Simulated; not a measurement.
# Sn3Rh3Tm3, PBE: a self-consistent calculation at fixed positions

Program: an electronic-structure code (development build), plane waves with its own PAW datasets. The cell is strained, with displaced atoms. It was generated, and needn't be a real material.

## Input

Lengths are in Å, energies in eV and positions fractional. Keys for the starting density, mixing and convergence are left out.

```yaml
crystal:
  lattice:
    - [3.755828, 6.554921, -0.141748]
    - [-3.775358, 6.566197, -0.208498]
    - [0.03268, -0.099001, 3.821388]
  atoms:
    - { symbol: Sn, position: [0.742835, 0.262544, 0.504062] }
    - { symbol: Sn, position: [0.262836, 0.000838, 0.483771] }
    - { symbol: Sn, position: [0.996563, 0.736372, 0.497789] }
    - { symbol: Rh, position: [0.335054, 0.331907, 0.51186], spin: 1.0 }
    - { symbol: Rh, position: [0.666217, 0.673091, 0.527907], spin: 1.0 }
    - { symbol: Tm, position: [0.392721, 0.601228, 0.993086], spin: 2.0 }
    - { symbol: Tm, position: [0.596218, 0.000784, 0.008123], spin: 2.0 }
    - { symbol: Tm, position: [0.004452, 0.399762, 0.995333], spin: 2.0 }
    - { symbol: Rh, position: [0.999456, 0.994822, 0.001722], spin: 1.0 }
kpoints:
  mp_grid: { grid: [3, 3, 5], shift: [0.0, 0.5, 0.5] }
magnetization:
  spin_polarized: true
scf:
  occupations: { method: fermi_dirac }
hamiltonian:
  pseudopotentials: { kind: paw }
  xc: pbe
basis:
  ecutwfc: 420
```

## Result

- Free energy: -76022.9755 eV per cell, -8446.9973 eV per atom (its zero depends on the PAW datasets)
- Energy extrapolated to zero smearing: -76022.6077 eV per cell
- Valence electrons: 162
- k-points at the start of the run: 23
- Spin: collinear
- Total spin moment of the cell: about 4.4 μB

Electrons near each atom are the smooth valence density's integral over a sphere (radii in Å: Sn 1.40, Rh 1.40, Tm 1.40). The spheres may overlap, only waves up to 11 Å⁻¹ are summed, and the values aren't ionic charges. The spin moments are the program's own, from other spheres that don't overlap.

| Atom | Electrons | Spin moment, μB |
|---|---|---|
| Sn 1 | 12.37 | 0.00 |
| Sn 2 | 12.41 | 0.00 |
| Sn 3 | 12.42 | 0.00 |
| Rh 4 | 16.29 | 0.04 |
| Rh 5 | 16.28 | 0.04 |
| Tm 6 | 20.88 | 1.45 |
| Tm 7 | 20.89 | 1.45 |
| Tm 8 | 20.88 | 1.44 |
| Rh 9 | 16.42 | 0.00 |

Long-wave Fourier components of the smooth valence density, as its integral over the cell times exp(-iG·r), in electrons:

| h k l | d, Å | Re | Im |
|---|---|---|---|
| 1 1 0 | 6.554 | -4.06 | 1.35 |
| 0 1 0 | 6.536 | -1.89 | 0.67 |
| 1 0 0 | 6.523 | -2.09 | -1.33 |
| 0 0 1 | 3.817 | 11.4 | 2.55 |
| 1 2 0 | 3.783 | 3.24 | 15.6 |
| 2 1 0 | 3.775 | 4.97 | -16.9 |
| 1 -1 0 | 3.765 | 2.92 | 17.3 |
| 1 1 -1 | 3.376 | 4.86 | 1.39 |
| 0 1 -1 | 3.357 | 6.09 | 4.65 |
| 1 0 -1 | 3.311 | 6.76 | -0.48 |
| 1 0 1 | 3.279 | 4.34 | -2.55 |
| 2 2 0 | 3.277 | 20.3 | 1.48 |
| 0 2 0 | 3.268 | 16.8 | 0.73 |
| 2 0 0 | 3.261 | 17.6 | 0.90 |

This state isn't known to be the ground state. An open f shell has many self-consistent states, and a run often ends in a higher one.
